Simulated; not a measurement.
# O4Li2Fe2, r2SCAN +U: a self-consistent calculation at fixed positions

Program: an electronic-structure code (development build), plane waves with its own PAW datasets. The cell is a known structure type with other elements put in, at an estimated volume. It was generated, and needn't be a real material.

## Input

Lengths are in Å, energies in eV and positions fractional. Keys for the starting density, mixing and convergence are left out.

```yaml
crystal:
  lattice:
    - [4.43248848, 0.0, 0.0]
    - [0.0, 2.65020085, 0.0]
    - [0.0, 0.0, 5.86352209]
  atoms:
    - { symbol: O, position: [0.25, 0.75, 0.875] }
    - { symbol: O, position: [0.75, 0.25, 0.125] }
    - { symbol: Li, position: [0.25, 0.25, 0.125] }
    - { symbol: Li, position: [0.75, 0.75, 0.875] }
    - { symbol: Fe, position: [0.25, 0.25, 0.625] }
    - { symbol: Fe, position: [0.75, 0.75, 0.375] }
    - { symbol: O, position: [0.25, 0.75, 0.375] }
    - { symbol: O, position: [0.75, 0.25, 0.625] }
kpoints:
  mp_grid: { grid: [4, 7, 3], shift: [0.5, 0.5, 0.5] }
magnetization:
  spin_polarized: true
scf:
  occupations: { method: cold, width: 0.1941 }
hamiltonian:
  pseudopotentials: { kind: paw }
  xc: r2scan
  hubbard:
    projectors: all-electron-ortho-atomic
    sites: [{ species: Fe, l: d, u_eff: 1.08 }]
basis:
  ecutwfc: 500
```

## Result

- Free energy: -11658.6997 eV per cell, -1457.3375 eV per atom (its zero depends on the PAW datasets)
- Energy extrapolated to zero smearing: -11658.6997 eV per cell
- Valence electrons: 62
- k-points at the start of the run: 16
- Spin: collinear
- Total spin moment of the cell: about 10.0 μB

Electrons near each atom are the smooth valence density's integral over a sphere (radii in Å: O 0.95, Li 1.40, Fe 1.40). The spheres may overlap, only waves up to 11 Å⁻¹ are summed, and the values aren't ionic charges. The spin moments are the program's own, from other spheres that don't overlap.

| Atom | Electrons | Spin moment, μB |
|---|---|---|
| O 1 | 5.73 | 0.42 |
| O 2 | 5.73 | 0.42 |
| Li 3 | 3.81 | 0.01 |
| Li 4 | 3.81 | 0.01 |
| Fe 5 | 15.93 | 3.84 |
| Fe 6 | 15.93 | 3.84 |
| O 7 | 5.80 | 0.37 |
| O 8 | 5.80 | 0.37 |

Long-wave Fourier components of the smooth valence density, as the integral over the cell of the density times exp(-iG·r), in electrons:

| h k l | d, Å | Re | Im |
|---|---|---|---|
| 0 0 1 | 5.864 | -16.4 | 0.00 |
| 1 0 1 | 3.536 | 14.3 | 0.00 |
| 1 0 -1 | 3.536 | -14.3 | 0.00 |
| 1 0 2 | 2.445 | -7.65 | 0.00 |
| 1 0 -2 | 2.445 | 7.65 | 0.00 |
| 0 1 1 | 2.415 | 11.4 | 0.00 |
| 0 1 -1 | 2.415 | -11.4 | 0.00 |
| 1 1 0 | 2.275 | -7.62 | 0.00 |
| 1 -1 0 | 2.275 | 7.62 | 0.00 |
| 2 0 0 | 2.216 | -35.6 | 0.00 |
| 1 1 1 | 2.121 | 10.2 | 0.00 |
| 1 1 -1 | 2.121 | 10.2 | 0.00 |
| 1 -1 1 | 2.121 | -10.2 | 0.00 |
| 1 -1 -1 | 2.121 | -10.2 | 0.00 |

This state isn't known to be the ground state.
